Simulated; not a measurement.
# CuO6TeBa2, a composed functional: a self-consistent calculation at fixed positions

Program: an electronic-structure code (development build), plane waves with its own PAW datasets. The cell is a slab in vacuum. It was generated, and needn't be a real material.

## Input

Lengths are in Å, energies in eV and positions fractional. Keys for the starting density, mixing and convergence are left out.

```yaml
crystal:
  lattice:
    - [5.708865, 0.0, 0.0]
    - [2.702453, -5.300743, 0.0]
    - [0.0, 0.0, 20.44793308]
  atoms:
    - { symbol: Cu, position: [0.750735, 0.649125, 0.58431006] }
    - { symbol: O, position: [0.217604, 0.194547, 0.4169654] }
    - { symbol: O, position: [0.058392, 0.506812, 0.53448923] }
    - { symbol: O, position: [0.543973, 0.502989, 0.5281293] }
    - { symbol: O, position: [0.689916, 0.184419, 0.41568994] }
    - { symbol: Te, position: [0.389161, 0.372445, 0.47754001] }
    - { symbol: O, position: [0.260486, 0.629589, 0.42576442] }
    - { symbol: O, position: [0.535326, 0.048919, 0.52721426] }
    - { symbol: Ba, position: [0.713679, 0.715324, 0.42242691] }
    - { symbol: Ba, position: [0.054474, 0.008399, 0.5322345] }
kpoints:
  mp_grid: { grid: [4, 4, 1], shift: [0.0, 0.0, 0.0] }
magnetization:
  spin_polarized: false
scf:
  occupations: { method: fermi_dirac }
  lower_state_search: "off"
hamiltonian:
  pseudopotentials: { kind: paw }
  xc: { exchange: { pbe: 0.8, slater: 0.2 }, correlation: lyp }
efield:
  axis: 3
  dipole_correction: true
basis:
  ecutwfc: 420
```

## Result

- Free energy: -28716.7144 eV per cell, -2871.6714 eV per atom (its zero depends on the PAW datasets)
- Energy extrapolated to zero smearing: -28716.6148 eV per cell
- Valence electrons: 91
- k-points at the start of the run: 10
- Spin: not polarised

Electrons near each atom are the smooth valence density's integral over a sphere (radii in Å: Cu 1.40, O 0.95, Te 1.40, Ba 1.40). The spheres may overlap, only waves up to 11 Å⁻¹ are summed, and the values aren't ionic charges.

| Atom | Electrons |
|---|---|
| Cu 1 | 18.45 |
| O 2 | 5.45 |
| O 3 | 5.67 |
| O 4 | 5.84 |
| O 5 | 5.54 |
| Te 6 | 15.67 |
| O 7 | 5.83 |
| O 8 | 5.63 |
| Ba 9 | 7.33 |
| Ba 10 | 7.32 |

Long-wave Fourier components of the smooth valence density, as its integral over the cell times exp(-iG·r), in electrons:

| h k l | d, Å | Re | Im |
|---|---|---|---|
| 0 0 1 | 20.448 | -83.2 | -0.70 |
| 0 0 2 | 10.224 | 62.5 | 0.55 |
| 0 0 3 | 6.816 | -35.1 | 0.81 |
| 0 1 0 | 5.301 | -19.4 | 2.97 |
| 0 1 1 | 5.131 | 9.38 | -5.09 |
| 0 1 -1 | 5.131 | 26.2 | 2.15 |
| 0 0 4 | 5.112 | 8.66 | -3.04 |
| 1 0 0 | 5.086 | -11.8 | 7.92 |
| 1 1 0 | 4.966 | -13.8 | 5.33 |
| 1 0 1 | 4.936 | 2.32 | -2.55 |
| 1 0 -1 | 4.936 | 20.5 | -8.70 |
| 1 1 1 | 4.825 | 19.0 | -12.1 |
| 1 1 -1 | 4.825 | 4.22 | -0.35 |
| 0 1 2 | 4.706 | 0.89 | 3.35 |

This state isn't known to be the ground state.
